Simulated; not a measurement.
# Sb3Tm, PBE with spin-orbit coupling: a self-consistent calculation at fixed positions

Program: an electronic-structure code (development build), plane waves with its own PAW datasets. The cell is a known structure type with other elements put in, then strained and with its atoms displaced. It was generated, and needn't be a real material.

## Input

Lengths are in Å, energies in eV and positions fractional. Keys for the starting density, mixing and convergence are left out.

```yaml
crystal:
  lattice:
    - [4.659391, 0.000634, 9.8e-05]
    - [0.000634, 4.66105, -0.000142]
    - [9.8e-05, -0.000142, 4.660755]
  atoms:
    - { symbol: Sb, position: [0.010586, 0.440576, 0.534269] }
    - { symbol: Sb, position: [0.449953, 0.007946, 0.479999] }
    - { symbol: Sb, position: [0.512943, 0.502115, 0.016011] }
    - { symbol: Tm, position: [0.968635, 0.018181, 0.977872], spin: 2, spin_axis: [1.0, 0.00014, 2.0e-05] }
kpoints:
  mp_grid: { grid: [4, 4, 4], shift: [0.0, 0.0, 0.0] }
magnetization:
  noncollinear: true
  spin_orbit: true
scf:
  occupations: { method: fermi_dirac, width: 0.0495 }
hamiltonian:
  pseudopotentials: { kind: paw_fr }
  xc: pbe
basis:
  ecutwfc: 420
```

## Result

- Free energy: -32388.5009 eV per cell, -8097.1252 eV per atom (its zero depends on the PAW datasets)
- Energy extrapolated to zero smearing: -32388.4777 eV per cell
- Valence electrons: 68
- k-points at the start of the run: 64
- Spin: spinor wavefunctions
- Total spin moment of the cell: about (0.0, -0.1, -0.6) μB

Electrons near each atom are the smooth valence density's integral over a sphere (radii in Å: Sb 1.40, Tm 1.40). The spheres may overlap, only waves up to 11 Å⁻¹ are summed, and the values aren't ionic charges. The spin moments are the program's own, under a smooth weight round each atom that overlaps its neighbours', so an atom can show some of a neighbour's spin and they needn't add up to the total.

| Atom | Electrons | Spin moment (x, y, z), μB |
|---|---|---|
| Sb 1 | 13.16 | 0.00, 0.00, 0.00 |
| Sb 2 | 13.10 | 0.00, 0.00, 0.00 |
| Sb 3 | 13.11 | 0.00, 0.00, 0.00 |
| Tm 4 | 20.91 | 0.01, -0.13, -0.57 |

Long-wave Fourier components of the smooth valence density, as its integral over the cell times exp(-iG·r), in electrons:

| h k l | d, Å | Re | Im |
|---|---|---|---|
| 0 1 0 | 4.661 | 8.06 | -6.90 |
| 0 0 1 | 4.661 | 7.52 | 2.53 |
| 1 0 0 | 4.659 | 7.63 | 0.31 |
| 0 1 -1 | 3.296 | 4.97 | 1.91 |
| 1 1 0 | 3.296 | 7.65 | -4.95 |
| 0 1 1 | 3.296 | 6.95 | 2.26 |
| 1 0 1 | 3.295 | 5.63 | 13.9 |
| 1 0 -1 | 3.295 | 6.86 | 1.13 |
| 1 -1 0 | 3.295 | 7.63 | 5.14 |
| 1 1 -1 | 2.691 | 37.6 | 4.32 |
| 1 1 1 | 2.691 | 37.7 | 5.48 |
| 1 -1 1 | 2.691 | 34.6 | 3.97 |
| 1 -1 -1 | 2.690 | 38.2 | 2.91 |
| 0 2 0 | 2.330 | 31.9 | 0.82 |

This state isn't known to be the ground state. An open f shell has many self-consistent states, and a run often ends in a higher one.
